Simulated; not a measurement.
# Br6La2, revPBE: a self-consistent calculation at fixed positions

Program: an electronic-structure code (development build), plane waves with its own PAW datasets. The cell is a known structure type with other elements put in, at an estimated volume. It was generated, and needn't be a real material.

## Input

Lengths are in Å, energies in eV and positions fractional. Keys for the starting density, mixing and convergence are left out.

```yaml
crystal:
  lattice:
    - [4.078056, 0.0, 0.0]
    - [2.039028, -6.597907, 0.0]
    - [0.0, 0.0, -9.421684]
  atoms:
    - { symbol: Br, position: [0.3571, 0.2858, 0.9354] }
    - { symbol: Br, position: [0.6429, 0.7142, 0.4354] }
    - { symbol: Br, position: [0.6429, 0.7142, 0.0646] }
    - { symbol: Br, position: [0.3571, 0.2858, 0.5646] }
    - { symbol: Br, position: [0.0812, 0.8376, 0.75] }
    - { symbol: Br, position: [0.9188, 0.1624, 0.25] }
    - { symbol: La, position: [0.7439, 0.5122, 0.75] }
    - { symbol: La, position: [0.2561, 0.4878, 0.25] }
kpoints:
  mp_grid: { grid: [5, 3, 2], shift: [0.0, 0.0, 0.0] }
magnetization:
  spin_polarized: false
scf:
  occupations: { method: fermi_dirac }
  lower_state_search: "off"
hamiltonian:
  pseudopotentials: { kind: paw }
  xc: revpbe
basis:
  ecutwfc: 420
```

## Result

- Free energy: -29255.7614 eV per cell, -3656.9702 eV per atom (its zero depends on the PAW datasets)
- Energy extrapolated to zero smearing: -29255.7614 eV per cell
- Valence electrons: 64
- k-points at the start of the run: 16
- Spin: not polarised

Electrons near each atom are the smooth valence density's integral over a sphere (radii in Å: Br 1.40, La 1.40). The spheres may overlap, only waves up to 11 Å⁻¹ are summed, and the values aren't ionic charges.

| Atom | Electrons |
|---|---|
| Br 1 | 6.11 |
| Br 2 | 6.11 |
| Br 3 | 6.11 |
| Br 4 | 6.11 |
| Br 5 | 6.12 |
| Br 6 | 6.12 |
| La 7 | 8.10 |
| La 8 | 8.10 |

Long-wave Fourier components of the smooth valence density, as the integral over the cell of the density times exp(-iG·r), in electrons:

| h k l | d, Å | Re | Im |
|---|---|---|---|
| 0 1 0 | 6.598 | -15.9 | 0.00 |
| 0 1 1 | 5.404 | -2.14 | 0.00 |
| 0 1 -1 | 5.404 | 2.14 | 0.00 |
| 0 0 2 | 4.711 | -9.82 | 0.00 |
| 1 0 0 | 3.896 | -3.53 | 0.00 |
| 1 1 0 | 3.896 | -3.53 | 0.00 |
| 0 1 2 | 3.834 | 4.33 | 0.00 |
| 0 1 -2 | 3.834 | 4.33 | 0.00 |
| 1 0 1 | 3.600 | -1.72 | 0.00 |
| 1 0 -1 | 3.600 | 1.72 | 0.00 |
| 1 1 1 | 3.600 | 1.72 | 0.00 |
| 1 1 -1 | 3.600 | -1.72 | 0.00 |
| 0 2 0 | 3.299 | -6.01 | 0.00 |
| 0 2 1 | 3.114 | -6.36 | 0.00 |

This state isn't known to be the ground state.
